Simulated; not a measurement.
# B4Os2W4, PBE: a self-consistent calculation at fixed positions

Program: an electronic-structure code (development build), plane waves with its own PAW datasets. The cell is a known structure type with other elements put in, then strained and with its atoms displaced. It was generated, and needn't be a real material.

## Input

Lengths are in Å, energies in eV and positions fractional. Keys for the starting density, mixing and convergence are left out.

```yaml
crystal:
  lattice:
    - [5.782851, 0.027973, 0.021978]
    - [0.027973, 5.758965, -0.003271]
    - [0.012214, -0.001818, 3.191596]
  atoms:
    - { symbol: B, position: [0.397727, 0.897269, 0.006445] }
    - { symbol: B, position: [0.109002, 0.393523, 0.026109] }
    - { symbol: B, position: [0.598266, 0.121317, 0.990242] }
    - { symbol: B, position: [0.896949, 0.612212, 0.993282] }
    - { symbol: Os, position: [0.996956, 0.005584, 0.006975] }
    - { symbol: Os, position: [0.51126, 0.498974, 0.986759] }
    - { symbol: W, position: [0.183837, 0.688356, 0.502145] }
    - { symbol: W, position: [0.311583, 0.156407, 0.532789] }
    - { symbol: W, position: [0.811486, 0.318417, 0.496104] }
    - { symbol: W, position: [0.676668, 0.819291, 0.497905] }
kpoints:
  mp_grid: { grid: [3, 3, 6], shift: [0.5, 0.0, 0.0] }
magnetization:
  spin_polarized: false
scf:
  occupations: { method: fermi_dirac }
  lower_state_search: "off"
hamiltonian:
  pseudopotentials: { kind: paw }
  xc: pbe
basis:
  ecutwfc: 420
```

## Result

- Free energy: -64932.2202 eV per cell, -6493.2220 eV per atom (its zero depends on the PAW datasets)
- Energy extrapolated to zero smearing: -64932.1255 eV per cell
- Valence electrons: 100
- k-points at the start of the run: 28
- Spin: not polarised

Electrons near each atom are the smooth valence density's integral over a sphere (radii in Å: B 1.15, Os 1.40, W 1.40). The spheres may overlap, only waves up to 11 Å⁻¹ are summed, and the values aren't ionic charges.

| Atom | Electrons |
|---|---|
| B 1 | 3.53 |
| B 2 | 3.32 |
| B 3 | 3.49 |
| B 4 | 3.39 |
| Os 5 | 15.59 |
| Os 6 | 15.53 |
| W 7 | 12.93 |
| W 8 | 13.07 |
| W 9 | 13.01 |
| W 10 | 12.98 |

Long-wave Fourier components of the smooth valence density, as its integral over the cell times exp(-iG·r), in electrons:

| h k l | d, Å | Re | Im |
|---|---|---|---|
| 1 0 0 | 5.782 | -0.57 | 0.88 |
| 0 1 0 | 5.759 | 2.06 | 0.35 |
| 1 1 0 | 4.100 | 12.6 | -3.06 |
| 1 -1 0 | 4.061 | 10.5 | -1.73 |
| 0 0 1 | 3.192 | -5.94 | 1.68 |
| 2 0 0 | 2.891 | -0.17 | -1.90 |
| 0 2 0 | 2.879 | 1.63 | -1.30 |
| 1 0 1 | 2.803 | 1.54 | -1.04 |
| 0 1 -1 | 2.793 | -2.08 | -1.02 |
| 0 1 1 | 2.790 | -0.24 | -1.32 |
| 1 0 -1 | 2.785 | -1.13 | 2.45 |
| 2 1 0 | 2.594 | 12.8 | 1.94 |
| 1 2 0 | 2.587 | -15.5 | -1.17 |
| 2 -1 0 | 2.574 | -13.6 | 1.66 |

This state isn't known to be the ground state.
